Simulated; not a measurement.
# Ba2Cd2Sb2F2Co4O2, a composed functional: a self-consistent calculation at fixed positions

Program: an electronic-structure code (development build), plane waves with its own PAW datasets. The cell is a stack of two films. It was generated, and needn't be a real material.

## Input

Lengths are in Å, energies in eV and positions fractional. Keys for the starting density, mixing and convergence are left out.

```yaml
crystal:
  lattice:
    - [4.53352, -0.092324, -0.034088]
    - [-0.095016, 4.65605, 0.03069]
    - [-0.101546, 0.088834, 13.089949]
  atoms:
    - { symbol: Ba, position: [0.778476, 0.274665, 0.339265] }
    - { symbol: Ba, position: [0.275035, 0.784891, 0.557491] }
    - { symbol: Cd, position: [0.778249, 0.777505, 0.069448] }
    - { symbol: Cd, position: [0.288294, 0.273823, 0.072804] }
    - { symbol: Sb, position: [0.779881, 0.276652, 0.68759] }
    - { symbol: Sb, position: [0.288336, 0.780785, 0.213095] }
    - { symbol: F, position: [0.777319, 0.767406, 0.45049] }
    - { symbol: F, position: [0.275217, 0.258878, 0.450691] }
    - { symbol: Co, position: [0.453698, 0.554618, 0.915113], spin: 3.0 }
    - { symbol: Co, position: [0.975295, 0.417953, 0.815892], spin: 3.0 }
    - { symbol: Co, position: [0.985152, 0.893898, 0.918243], spin: 3.0 }
    - { symbol: Co, position: [0.48701, 0.059565, 0.819871], spin: 3.0 }
    - { symbol: O, position: [0.737932, 0.247899, 0.918003] }
    - { symbol: O, position: [0.21544, 0.720545, 0.81058] }
kpoints:
  mp_grid: { grid: [4, 4, 2], shift: [0.5, 0.0, 0.0] }
magnetization:
  spin_polarized: true
scf:
  occupations: { method: methfessel_paxton, width: 0.2574 }
hamiltonian:
  pseudopotentials: { kind: paw }
  xc: { exchange: { rpbe: 0.65, rpw86: 0.35 }, correlation: pbe }
basis:
  ecutwfc: 420
```

## Result

- Free energy: -64839.3058 eV per cell, -4631.3790 eV per atom (its zero depends on the PAW datasets)
- Energy extrapolated to zero smearing: -64839.3070 eV per cell
- Valence electrons: 184
- k-points at the start of the run: 16
- Spin: collinear
- Total spin moment of the cell: about 5.5 μB

Electrons near each atom are the smooth valence density's integral over a sphere (radii in Å: Ba 1.40, Cd 1.40, Sb 1.40, F 0.96, Co 1.39, O 0.95). The spheres may overlap, only waves up to 11 Å⁻¹ are summed, and the values aren't ionic charges. The spin moments are the program's own, from other spheres that don't overlap.

| Atom | Electrons | Spin moment, μB |
|---|---|---|
| Ba 1 | 7.35 | 0.00 |
| Ba 2 | 7.36 | 0.01 |
| Cd 3 | 18.91 | 0.00 |
| Cd 4 | 18.74 | -0.01 |
| Sb 5 | 13.72 | 0.01 |
| Sb 6 | 13.19 | -0.01 |
| F 7 | 6.70 | 0.00 |
| F 8 | 6.70 | 0.00 |
| Co 9 | 16.92 | 1.45 |
| Co 10 | 18.05 | 0.54 |
| Co 11 | 16.85 | 1.54 |
| Co 12 | 16.96 | 1.37 |
| O 13 | 5.68 | 0.09 |
| O 14 | 5.76 | 0.12 |

Long-wave Fourier components of the smooth valence density, as its integral over the cell times exp(-iG·r), in electrons:

| h k l | d, Å | Re | Im |
|---|---|---|---|
| 0 0 1 | 13.088 | 56.2 | 29.1 |
| 0 0 2 | 6.544 | 8.72 | 25.9 |
| 0 1 0 | 4.653 | -0.90 | 1.22 |
| 1 0 0 | 4.530 | -0.26 | -1.38 |
| 0 1 1 | 4.402 | 15.8 | 4.66 |
| 0 1 -1 | 4.366 | -17.6 | 13.6 |
| 0 0 3 | 4.363 | -26.1 | -9.39 |
| 1 0 -1 | 4.301 | 10.3 | -8.44 |
| 1 0 1 | 4.262 | -13.8 | 1.23 |
| 0 1 2 | 3.815 | 3.81 | 10.1 |
| 0 1 -2 | 3.769 | -1.65 | 15.4 |
| 1 0 -2 | 3.751 | 2.99 | -1.12 |
| 1 0 2 | 3.699 | -5.25 | 2.80 |
| 1 -1 0 | 3.314 | 1.24 | -2.75 |

This state isn't known to be the ground state.
